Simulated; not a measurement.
# Ag2As4, PBE: a self-consistent calculation at fixed positions

Program: an electronic-structure code (development build), plane waves with its own PAW datasets. The cell is a known structure type with other elements put in, then strained and with its atoms displaced. It was generated, and needn't be a real material.

## Input

Lengths are in Å, energies in eV and positions fractional. Keys for the starting density, mixing and convergence are left out.

```yaml
crystal:
  lattice:
    - [-0.039637, 3.988684, -0.039044]
    - [4.023569, -0.039637, 0.037628]
    - [1.926831, 2.042109, -6.905482]
  atoms:
    - { symbol: Ag, position: [0.99705, 0.017194, 0.986389] }
    - { symbol: Ag, position: [0.787114, 0.242766, 0.448149] }
    - { symbol: As, position: [0.41686, 0.385709, 0.192992] }
    - { symbol: As, position: [0.209458, 0.591483, 0.652325] }
    - { symbol: As, position: [0.341006, 0.870895, 0.300288] }
    - { symbol: As, position: [0.520304, 0.614709, 0.858075] }
kpoints:
  mp_grid: { grid: [5, 5, 3], shift: [0.5, 0.0, 0.0] }
magnetization:
  spin_polarized: false
scf:
  occupations: { method: fermi_dirac }
  lower_state_search: "off"
hamiltonian:
  pseudopotentials: { kind: paw }
  xc: pbe
basis:
  ecutwfc: 420
```

## Result

- Free energy: -34599.8287 eV per cell, -5766.6381 eV per atom (its zero depends on the PAW datasets)
- Energy extrapolated to zero smearing: -34599.7861 eV per cell
- Valence electrons: 98
- k-points at the start of the run: 38
- Spin: not polarised

Electrons near each atom are the smooth valence density's integral over a sphere (radii in Å: Ag 1.40, As 1.40). The spheres may overlap, only waves up to 11 Å⁻¹ are summed, and the values aren't ionic charges.

| Atom | Electrons |
|---|---|
| Ag 1 | 18.02 |
| Ag 2 | 18.06 |
| As 3 | 14.88 |
| As 4 | 14.15 |
| As 5 | 14.77 |
| As 6 | 14.26 |

Long-wave Fourier components of the smooth valence density, as its integral over the cell times exp(-iG·r), in electrons:

| h k l | d, Å | Re | Im |
|---|---|---|---|
| 0 0 1 | 6.903 | 2.11 | -8.05 |
| 0 1 0 | 3.881 | -3.81 | -1.59 |
| 1 0 1 | 3.851 | -1.11 | 4.04 |
| 0 1 1 | 3.843 | -6.18 | -4.76 |
| 1 0 0 | 3.811 | -6.69 | -10.6 |
| 0 0 2 | 3.451 | 1.56 | 10.4 |
| 0 1 -1 | 3.057 | 20.4 | 18.6 |
| 1 0 2 | 3.043 | 10.8 | 18.0 |
| 0 1 2 | 3.001 | 15.3 | -3.37 |
| 1 0 -1 | 2.985 | 2.57 | -11.9 |
| 1 -1 0 | 2.860 | 1.26 | 13.1 |
| 1 1 1 | 2.805 | 0.55 | -3.02 |
| 1 -1 1 | 2.668 | 25.0 | 3.07 |
| 1 -1 -1 | 2.617 | 47.3 | -6.93 |

This state isn't known to be the ground state.
